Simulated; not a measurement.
# Cu2Se2, PBE +U: a self-consistent calculation at fixed positions

Program: an electronic-structure code (development build), plane waves with its own PAW datasets. The cell is a known structure type with other elements put in, at an estimated volume. It was generated, and needn't be a real material.

## Input

Lengths are in Å, energies in eV and positions fractional. Keys for the starting density, mixing and convergence are left out.

```yaml
crystal:
  lattice:
    - [5.26481506, 2.63240753, 2.63240753]
    - [2.63240753, 5.26481506, 2.63240753]
    - [2.63240753, 2.63240753, 5.26481506]
  atoms:
    - { symbol: Cu, position: [0.0, 0.0, 0.0], spin: 1.0 }
    - { symbol: Cu, position: [0.5, 0.5, 0.5], spin: 1.0 }
    - { symbol: Se, position: [0.25, 0.25, 0.25] }
    - { symbol: Se, position: [0.75, 0.75, 0.75] }
kpoints:
  mp_grid: { grid: [6, 6, 6], shift: [0.0, 0.0, 0.0] }
magnetization:
  spin_polarized: true
scf:
  occupations: { method: fermi_dirac, width: 0.0602 }
hamiltonian:
  pseudopotentials: { kind: paw }
  xc: pbe
  hubbard:
    projectors: all-electron-ortho-atomic
    sites: [{ species: Cu, l: d, u_eff: 5.6 }]
basis:
  ecutwfc: 420
```

## Result

- Free energy: -24187.2713 eV per cell, -6046.8178 eV per atom (its zero depends on the PAW datasets)
- Energy extrapolated to zero smearing: -24187.2576 eV per cell
- Valence electrons: 70
- k-points at the start of the run: 32
- Spin: collinear, with every site's spin moment under 0.01 μB

Electrons near each atom are the smooth valence density's integral over a sphere (radii in Å: Cu 1.40, Se 1.40). The spheres may overlap, only waves up to 11 Å⁻¹ are summed, and the values aren't ionic charges.

| Atom | Electrons |
|---|---|
| Cu 1 | 18.52 |
| Cu 2 | 18.52 |
| Se 3 | 14.99 |
| Se 4 | 14.99 |

Long-wave Fourier components of the smooth valence density, as the integral over the cell of the density times exp(-iG·r), in electrons:

| h k l | d, Å | Re | Im |
|---|---|---|---|
| 0 1 1 | 3.040 | 7.48 | 0.00 |
| 1 0 1 | 3.040 | 7.48 | 0.00 |
| 1 1 0 | 3.040 | 7.48 | 0.00 |
| 2 2 2 | 3.040 | 7.46 | 0.00 |
| 1 2 1 | 2.632 | 47.1 | 0.00 |
| 2 1 1 | 2.632 | 47.1 | 0.00 |
| 1 1 2 | 2.632 | 47.1 | 0.00 |
| 1 0 -1 | 1.861 | 36.0 | 0.00 |
| 1 -1 0 | 1.861 | 36.0 | 0.00 |
| 2 3 3 | 1.861 | 36.0 | 0.00 |
| 0 1 -1 | 1.861 | 36.0 | 0.00 |
| 3 3 2 | 1.861 | 36.0 | 0.00 |
| 3 2 3 | 1.861 | 36.0 | 0.00 |
| 1 2 3 | 1.587 | 6.42 | 0.00 |

This state isn't known to be the ground state.
